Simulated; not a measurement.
# Au2Tl2Cl7, a composed functional: a self-consistent calculation at fixed positions

Program: an electronic-structure code (development build), plane waves with its own PAW datasets. The cell is a crystal's, with a point defect. It was generated, and needn't be a real material.

## Input

Lengths are in Å, energies in eV and positions fractional. Keys for the starting density, mixing and convergence are left out.

```yaml
crystal:
  lattice:
    - [-0.002513, 6.122213, -0.164467]
    - [5.930543, -3.063759, 0.188083]
    - [1.792265, 0.266403, -9.311796]
  atoms:
    - { symbol: Au, position: [0.98441, 0.516023, 0.509724] }
    - { symbol: Au, position: [0.530386, 0.476583, 0.001502] }
    - { symbol: Tl, position: [0.26106, 0.008395, 0.72919] }
    - { symbol: Tl, position: [0.797322, 0.081536, 0.279415] }
    - { symbol: Cl, position: [0.795929, 0.087161, 0.579407] }
    - { symbol: Cl, position: [0.69912, 0.869841, 0.916992] }
    - { symbol: Cl, position: [0.305599, 0.100369, 0.062604] }
    - { symbol: Cl, position: [0.730697, 0.579955, 0.615736] }
    - { symbol: Cl, position: [0.20484, 0.477069, 0.845749] }
    - { symbol: Cl, position: [0.29233, 0.446366, 0.35939] }
    - { symbol: Cl, position: [0.832156, 0.5417, 0.104832] }
kpoints:
  mp_grid: { grid: [4, 3, 2], shift: [0.0, 0.5, 0.5] }
magnetization:
  spin_polarized: false
scf:
  occupations: { method: fermi_dirac, width: 0.1343 }
  lower_state_search: "off"
hamiltonian:
  pseudopotentials: { kind: paw }
  xc: { exchange: { b88: 0.55, rpbe: 0.45 }, correlation: lda }
total_charge: 2
basis:
  ecutwfc: 420
```

## Result

- Free energy: -57404.2269 eV per cell, -5218.5661 eV per atom (its zero depends on the PAW datasets)
- Energy extrapolated to zero smearing: -57403.9301 eV per cell
- Valence electrons: 111
- k-points at the start of the run: 12
- Spin: not polarised

Electrons near each atom are the smooth valence density's integral over a sphere (radii in Å: Au 1.40, Tl 1.40, Cl 1.28). The spheres may overlap, only waves up to 11 Å⁻¹ are summed, and the values aren't ionic charges.

| Atom | Electrons |
|---|---|
| Au 1 | 17.86 |
| Au 2 | 18.12 |
| Tl 3 | 11.04 |
| Tl 4 | 11.03 |
| Cl 5 | 6.05 |
| Cl 6 | 6.11 |
| Cl 7 | 6.20 |
| Cl 8 | 6.40 |
| Cl 9 | 6.04 |
| Cl 10 | 6.06 |
| Cl 11 | 6.42 |

Long-wave Fourier components of the smooth valence density, as its integral over the cell times exp(-iG·r), in electrons:

| h k l | d, Å | Re | Im |
|---|---|---|---|
| 0 0 1 | 9.332 | 2.10 | 5.56 |
| 0 1 0 | 5.842 | -21.0 | -7.21 |
| 1 -1 0 | 5.442 | 4.15 | -3.38 |
| 1 0 0 | 5.394 | 2.60 | 9.14 |
| 0 1 1 | 5.385 | -8.00 | 2.61 |
| 1 0 1 | 4.953 | -19.6 | -5.19 |
| 1 -1 -1 | 4.765 | 17.6 | -9.05 |
| 0 0 2 | 4.666 | 20.1 | -4.88 |
| 1 -1 1 | 4.640 | 39.4 | -7.42 |
| 0 1 -1 | 4.609 | 7.66 | -2.44 |
| 1 0 -1 | 4.431 | -40.8 | -2.08 |
| 0 1 2 | 3.996 | -35.9 | 2.16 |
| 1 0 2 | 3.776 | 6.14 | 6.89 |
| 1 -1 -2 | 3.597 | 25.3 | -12.0 |

This state isn't known to be the ground state.
